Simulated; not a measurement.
# Na3KMg2Pb2, r2SCAN: a self-consistent calculation at fixed positions

Program: an electronic-structure code (development build), plane waves with its own PAW datasets. The cell is a crystal's, with a point defect. It was generated, and needn't be a real material.

## Input

Lengths are in Å, energies in eV and positions fractional. Keys for the starting density, mixing and convergence are left out.

```yaml
crystal:
  lattice:
    - [5.292087, -0.087263, 0.026]
    - [-2.721616, 4.631866, 0.076223]
    - [0.051751, 0.205065, 10.957868]
  atoms:
    - { symbol: Na, position: [0.392971, 0.672734, 0.592894] }
    - { symbol: Na, position: [0.628656, 0.30133, 0.057899] }
    - { symbol: Na, position: [0.345174, 0.678705, 0.900625] }
    - { symbol: K, position: [0.640665, 0.292853, 0.444367] }
    - { symbol: Mg, position: [0.024414, 0.046142, 0.254208] }
    - { symbol: Mg, position: [0.944916, 0.974813, 0.769062] }
    - { symbol: Pb, position: [0.345693, 0.685687, 0.245003] }
    - { symbol: Pb, position: [0.685471, 0.328964, 0.72728] }
kpoints:
  mp_grid: { grid: [4, 4, 2], shift: [0.5, 0.5, 0.5] }
magnetization:
  spin_polarized: false
scf:
  occupations: { method: fermi_dirac, width: 0.0294 }
  lower_state_search: "off"
hamiltonian:
  pseudopotentials: { kind: paw }
  xc: r2scan
basis:
  ecutwfc: 500
```

## Result

- Free energy: -33703.8452 eV per cell, -4212.9806 eV per atom (its zero depends on the PAW datasets)
- Energy extrapolated to zero smearing: -33703.8440 eV per cell
- Valence electrons: 84
- k-points at the start of the run: 16
- Spin: not polarised

Electrons near each atom are the smooth valence density's integral over a sphere (radii in Å: Na 1.40, K 1.40, Mg 1.40, Pb 1.40). The spheres may overlap, only waves up to 11 Å⁻¹ are summed, and the values aren't ionic charges.

| Atom | Electrons |
|---|---|
| Na 1 | 8.22 |
| Na 2 | 8.18 |
| Na 3 | 8.21 |
| K 4 | 7.87 |
| Mg 5 | 8.76 |
| Mg 6 | 8.76 |
| Pb 7 | 12.08 |
| Pb 8 | 12.13 |

Long-wave Fourier components of the smooth valence density, as its integral over the cell times exp(-iG·r), in electrons:

| h k l | d, Å | Re | Im |
|---|---|---|---|
| 0 0 1 | 10.951 | -0.60 | 3.60 |
| 0 0 2 | 5.476 | -22.7 | -1.83 |
| 1 -1 0 | 4.649 | -8.69 | 5.17 |
| 0 1 0 | 4.584 | -4.21 | -0.71 |
| 1 0 0 | 4.517 | -13.9 | 2.16 |
| 1 -1 -1 | 4.295 | -4.30 | 0.85 |
| 0 1 1 | 4.287 | 3.43 | -2.07 |
| 1 -1 1 | 4.264 | 3.86 | -1.94 |
| 1 0 1 | 4.218 | -10.1 | -3.06 |
| 0 1 -1 | 4.172 | -1.25 | 3.86 |
| 1 0 -1 | 4.135 | 12.9 | -0.75 |
| 0 0 3 | 3.651 | 0.39 | 3.61 |
| 0 1 2 | 3.583 | -15.2 | -0.26 |
| 1 -1 -2 | 3.562 | -8.94 | -8.67 |

This state isn't known to be the ground state.
